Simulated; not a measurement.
# Au6Ir2Sr2, RPBE: a self-consistent calculation at fixed positions

Program: an electronic-structure code (development build), plane waves with its own PAW datasets. The cell is a known structure type with other elements put in, at an estimated volume. It was generated, and needn't be a real material.

## Input

Lengths are in Å, energies in eV and positions fractional. Keys for the starting density, mixing and convergence are left out.

```yaml
crystal:
  lattice:
    - [6.16503876, 0.0, 0.0]
    - [0.0, 6.16503876, 0.0]
    - [0.0, 0.0, 5.39889177]
  atoms:
    - { symbol: Au, position: [0.0, 0.5, 0.5] }
    - { symbol: Au, position: [0.0, 0.0, 0.5] }
    - { symbol: Au, position: [0.5, 0.0, 0.5] }
    - { symbol: Au, position: [0.5, 0.5, 0.5] }
    - { symbol: Au, position: [0.25, 0.25, 0.82128] }
    - { symbol: Au, position: [0.75, 0.75, 0.17872] }
    - { symbol: Ir, position: [0.25, 0.25, 0.2683] }
    - { symbol: Ir, position: [0.75, 0.75, 0.7317] }
    - { symbol: Sr, position: [0.25, 0.75, 0.0] }
    - { symbol: Sr, position: [0.75, 0.25, 0.0] }
kpoints:
  mp_grid: { grid: [3, 3, 4], shift: [0.0, 0.0, 0.5] }
magnetization:
  spin_polarized: false
scf:
  occupations: { method: fermi_dirac }
hamiltonian:
  pseudopotentials: { kind: paw }
  xc: rpbe
basis:
  ecutwfc: 420
```

## Result

- Free energy: -109980.9273 eV per cell, -10998.0927 eV per atom (its zero depends on the PAW datasets)
- Energy extrapolated to zero smearing: -109980.8399 eV per cell
- Valence electrons: 168
- k-points at the start of the run: 6
- Spin: not polarised

Electrons near each atom are the smooth valence density's integral over a sphere (radii in Å: Au 1.40, Ir 1.40, Sr 1.40). The spheres may overlap, only waves up to 11 Å⁻¹ are summed, and the values aren't ionic charges.

| Atom | Electrons |
|---|---|
| Au 1 | 18.06 |
| Au 2 | 18.06 |
| Au 3 | 18.06 |
| Au 4 | 18.06 |
| Au 5 | 18.09 |
| Au 6 | 18.09 |
| Ir 7 | 16.32 |
| Ir 8 | 16.32 |
| Sr 9 | 8.04 |
| Sr 10 | 8.04 |

Long-wave Fourier components of the smooth valence density, as its integral over the cell times exp(-iG·r), in electrons:

| h k l | d, Å | Re | Im |
|---|---|---|---|
| 0 0 1 | 5.399 | -39.0 | 0.00 |
| 1 1 0 | 4.359 | -42.9 | 0.00 |
| 1 -1 0 | 4.359 | 42.9 | 0.00 |
| 0 1 1 | 4.062 | 0.97 | 0.00 |
| 0 1 -1 | 4.062 | -0.97 | 0.00 |
| 1 0 1 | 4.062 | 0.97 | 0.00 |
| 1 0 -1 | 4.062 | -0.97 | 0.00 |
| 1 1 1 | 3.392 | 1.76 | 0.00 |
| 1 1 -1 | 3.392 | 1.76 | 0.00 |
| 1 -1 1 | 3.392 | -1.76 | 0.00 |
| 1 -1 -1 | 3.392 | -1.76 | 0.00 |
| 0 2 0 | 3.083 | -5.78 | 0.00 |
| 2 0 0 | 3.083 | -5.78 | 0.00 |
| 0 0 2 | 2.699 | 19.9 | 0.00 |

This state isn't known to be the ground state.
